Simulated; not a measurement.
# SiCs2Sb6, a composed functional: a self-consistent calculation at fixed positions

Program: an electronic-structure code (development build), plane waves with its own PAW datasets. The cell is a known structure type with other elements put in, then strained and with its atoms displaced. It was generated, and needn't be a real material.

## Input

Lengths are in Å, energies in eV and positions fractional. Keys for the starting density, mixing and convergence are left out.

```yaml
crystal:
  lattice:
    - [-0.017806, 5.209275, 5.05834]
    - [5.327806, -0.064561, 5.105095]
    - [5.265182, 5.193407, -0.001938]
  atoms:
    - { symbol: Si, position: [0.996569, 0.997734, 0.010691] }
    - { symbol: Cs, position: [0.271212, 0.252277, 0.233506] }
    - { symbol: Cs, position: [0.760459, 0.749077, 0.738887] }
    - { symbol: Sb, position: [0.786421, 0.230198, 0.192311] }
    - { symbol: Sb, position: [0.20727, 0.790335, 0.213131] }
    - { symbol: Sb, position: [0.212146, 0.796514, 0.780964] }
    - { symbol: Sb, position: [0.782438, 0.214637, 0.801177] }
    - { symbol: Sb, position: [0.213768, 0.209364, 0.799331] }
    - { symbol: Sb, position: [0.792428, 0.80952, 0.207878] }
kpoints:
  mp_grid: { grid: [3, 3, 3], shift: [0.0, 0.5, 0.0] }
magnetization:
  spin_polarized: false
scf:
  occupations: { method: cold, width: 0.0801 }
  lower_state_search: "off"
hamiltonian:
  pseudopotentials: { kind: paw }
  xc: { exchange: rpw86, correlation: pbe }
basis:
  ecutwfc: 420
```

## Result

- Free energy: -51294.5899 eV per cell, -5699.3989 eV per atom (its zero depends on the PAW datasets)
- Energy extrapolated to zero smearing: -51294.5876 eV per cell
- Valence electrons: 112
- k-points at the start of the run: 14
- Spin: not polarised

Electrons near each atom are the smooth valence density's integral over a sphere (radii in Å: Si 1.40, Cs 1.40, Sb 1.40). The spheres may overlap, only waves up to 11 Å⁻¹ are summed, and the values aren't ionic charges.

| Atom | Electrons |
|---|---|
| Si 1 | 6.02 |
| Cs 2 | 6.73 |
| Cs 3 | 6.73 |
| Sb 4 | 13.36 |
| Sb 5 | 13.37 |
| Sb 6 | 13.26 |
| Sb 7 | 13.34 |
| Sb 8 | 13.33 |
| Sb 9 | 13.55 |

Long-wave Fourier components of the smooth valence density, as its integral over the cell times exp(-iG·r), in electrons:

| h k l | d, Å | Re | Im |
|---|---|---|---|
| 0 1 0 | 6.076 | 22.1 | -0.94 |
| 1 0 0 | 6.003 | 20.7 | 0.19 |
| 0 0 1 | 5.982 | 24.4 | -0.08 |
| 1 1 1 | 5.978 | 23.6 | -0.96 |
| 0 1 1 | 5.305 | 17.9 | -4.65 |
| 1 0 1 | 5.233 | 18.2 | 1.44 |
| 1 1 0 | 5.082 | 19.0 | 1.40 |
| 1 -1 0 | 3.754 | -6.11 | -2.54 |
| 1 1 2 | 3.697 | -4.61 | -2.46 |
| 1 2 1 | 3.686 | -4.52 | 3.10 |
| 0 1 -1 | 3.663 | -4.50 | -3.93 |
| 1 0 -1 | 3.654 | -5.11 | 1.60 |
| 2 1 1 | 3.629 | -5.05 | 1.29 |
| 0 2 1 | 3.206 | -0.62 | -0.26 |

This state isn't known to be the ground state.
